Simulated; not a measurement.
# Li4H4Rh, revPBE0: a self-consistent calculation at fixed positions

Program: an electronic-structure code (development build), plane waves with its own PAW datasets. The cell matches entry 4344313 of the Crystallography Open Database, at 0.986 times its volume per atom.

## Input

Lengths are in Å, energies in eV and positions fractional. Keys for the starting density, mixing and convergence are left out.

```yaml
crystal:
  lattice:
    - [0.0, 0.0, 4.094073]
    - [3.154417, -3.154417, 2.047036]
    - [3.154417, 3.154417, -2.047036]
  atoms:
    - { symbol: Li, position: [0.211, 0.184, 0.606] }
    - { symbol: Li, position: [0.395, 0.394, 0.184] }
    - { symbol: Li, position: [0.789, 0.816, 0.394] }
    - { symbol: Li, position: [0.605, 0.606, 0.816] }
    - { symbol: H, position: [0.292, 0.774, 0.358] }
    - { symbol: H, position: [0.066, 0.642, 0.774] }
    - { symbol: H, position: [0.708, 0.226, 0.642] }
    - { symbol: H, position: [0.934, 0.358, 0.226] }
    - { symbol: Rh, position: [0.0, 0.0, 0.0] }
kpoints:
  mp_grid: { grid: [3, 3, 3], shift: [0, 0, 0] }
magnetization:
  spin_polarized: false
scf:
  occupations: { method: fermi_dirac, width: 0.0107 }
hamiltonian:
  pseudopotentials: { kind: paw }
  xc: revpbe0
basis:
  ecutwfc: 420
```

## Result

The hybrid ran on the mesh above. Its free energy and density were then corrected to a 5×4×4 mesh, by adding the change that a revPBE run showed between the two meshes.

- Free energy: -7296.3398 eV per cell, -810.7044 eV per atom (its zero depends on the PAW datasets)
- Valence electrons: 33
- k-points at the start of the run: 6
- Spin: not polarised

Electrons near each atom are the smooth valence density's integral over a sphere (radii in Å: Li 1.40, H 0.66, Rh 1.40). The spheres may overlap, only waves up to 11 Å⁻¹ are summed, and the values aren't ionic charges.

| Atom | Electrons |
|---|---|
| Li 1 | 2.86 |
| Li 2 | 2.86 |
| Li 3 | 2.86 |
| Li 4 | 2.86 |
| H 5 | 0.65 |
| H 6 | 0.65 |
| H 7 | 0.65 |
| H 8 | 0.65 |
| Rh 9 | 16.26 |

Long-wave Fourier components of the smooth valence density, as its integral over the cell times exp(-iG·r), in electrons:

| h k l | d, Å | Re | Im |
|---|---|---|---|
| 0 0 1 | 4.461 | 11.2 | 0.00 |
| 0 1 0 | 4.461 | 11.2 | 0.00 |
| 1 0 0 | 3.434 | 10.6 | 0.00 |
| 1 0 -1 | 3.434 | 10.6 | 0.00 |
| 1 1 0 | 3.434 | 10.6 | 0.00 |
| 1 1 -1 | 3.434 | 10.6 | 0.00 |
| 0 1 1 | 3.154 | 8.54 | 0.00 |
| 0 1 -1 | 3.154 | 8.54 | 0.00 |
| 1 0 1 | 2.323 | 6.51 | 0.00 |
| 1 0 -2 | 2.323 | 12.5 | 0.00 |
| 1 1 1 | 2.323 | 12.5 | 0.00 |
| 1 1 -2 | 2.323 | 6.51 | 0.00 |
| 1 2 0 | 2.323 | 6.51 | 0.00 |
| 1 2 -1 | 2.323 | 12.5 | 0.00 |

This state isn't known to be the ground state.
